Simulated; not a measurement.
# Mo2K2Rb4F12, PBE: a self-consistent calculation at fixed positions

Program: an electronic-structure code (development build), plane waves with its own PAW datasets. The cell is disordered. It was generated, and needn't be a real material.

## Input

Lengths are in Å, energies in eV and positions fractional. Keys for the starting density, mixing and convergence are left out.

```yaml
crystal:
  lattice:
    - [7.211983, -0.994895, 1.120104]
    - [1.112099, 6.718619, -0.687084]
    - [0.585222, -1.594719, 7.675746]
  atoms:
    - { symbol: Mo, position: [0.698483, 0.102878, 0.601631] }
    - { symbol: Mo, position: [0.496549, 0.28131, 0.06473] }
    - { symbol: K, position: [0.336126, 0.609459, 0.677713] }
    - { symbol: K, position: [0.139146, 0.04413, 0.036453] }
    - { symbol: Rb, position: [0.522459, 0.753661, 0.066796] }
    - { symbol: Rb, position: [0.932918, 0.384963, 0.859881] }
    - { symbol: Rb, position: [0.084862, 0.802901, 0.419702] }
    - { symbol: Rb, position: [0.765171, 0.402323, 0.343873] }
    - { symbol: F, position: [0.968493, 0.713442, 0.735298] }
    - { symbol: F, position: [0.370468, 0.243019, 0.799881] }
    - { symbol: F, position: [0.745327, 0.714355, 0.721005] }
    - { symbol: F, position: [0.354709, 0.156126, 0.361527] }
    - { symbol: F, position: [0.956247, 0.744868, 0.096583] }
    - { symbol: F, position: [0.74105, 0.06079, 0.031597] }
    - { symbol: F, position: [0.607075, 0.934608, 0.80708] }
    - { symbol: F, position: [0.253038, 0.420272, 0.993154] }
    - { symbol: F, position: [0.771682, 0.760625, 0.273255] }
    - { symbol: F, position: [0.543392, 0.940681, 0.402053] }
    - { symbol: F, position: [0.808418, 0.990306, 0.231969] }
    - { symbol: F, position: [0.872601, 0.838849, 0.953872] }
kpoints:
  mp_grid: { grid: [3, 3, 3], shift: [0.5, 0.0, 0.0] }
magnetization:
  spin_polarized: false
scf:
  occupations: { method: fermi_dirac, width: 0.0203 }
  lower_state_search: "off"
hamiltonian:
  pseudopotentials: { kind: paw }
  xc: pbe
basis:
  ecutwfc: 420
```

## Result

- Free energy: -35728.7182 eV per cell, -1786.4359 eV per atom (its zero depends on the PAW datasets)
- Energy extrapolated to zero smearing: -35728.6952 eV per cell
- Valence electrons: 166
- k-points at the start of the run: 14
- Spin: not polarised

Electrons near each atom are the smooth valence density's integral over a sphere (radii in Å: Mo 1.40, K 1.40, Rb 1.40, F 0.96). The spheres may overlap, only waves up to 11 Å⁻¹ are summed, and the values aren't ionic charges.

| Atom | Electrons |
|---|---|
| Mo 1 | 12.15 |
| Mo 2 | 12.19 |
| K 3 | 7.81 |
| K 4 | 7.88 |
| Rb 5 | 7.53 |
| Rb 6 | 7.50 |
| Rb 7 | 7.48 |
| Rb 8 | 7.50 |
| F 9 | 6.72 |
| F 10 | 6.67 |
| F 11 | 6.69 |
| F 12 | 6.59 |
| F 13 | 6.71 |
| F 14 | 6.68 |
| F 15 | 6.66 |
| F 16 | 6.71 |
| F 17 | 6.69 |
| F 18 | 6.62 |
| F 19 | 6.72 |
| F 20 | 6.72 |

Long-wave Fourier components of the smooth valence density, as its integral over the cell times exp(-iG·r), in electrons:

| h k l | d, Å | Re | Im |
|---|---|---|---|
| 0 0 1 | 7.270 | 24.4 | 1.13 |
| 1 0 0 | 7.106 | -8.88 | 30.1 |
| 0 1 0 | 6.535 | 23.9 | 8.33 |
| 1 0 1 | 5.919 | 7.65 | -3.03 |
| 0 1 -1 | 5.790 | -1.32 | 5.68 |
| 1 1 0 | 5.037 | -22.8 | 45.0 |
| 1 -1 1 | 4.808 | 11.4 | -6.30 |
| 1 -1 0 | 4.611 | 9.21 | -4.25 |
| 1 0 -1 | 4.522 | 1.04 | -3.30 |
| 0 1 1 | 4.270 | -4.60 | -16.0 |
| 1 1 -1 | 4.226 | 0.90 | 15.9 |
| 1 1 1 | 4.060 | -9.76 | 4.18 |
| 0 1 -2 | 3.674 | 2.94 | -15.1 |
| 1 0 2 | 3.648 | 3.39 | -10.0 |

This state isn't known to be the ground state.
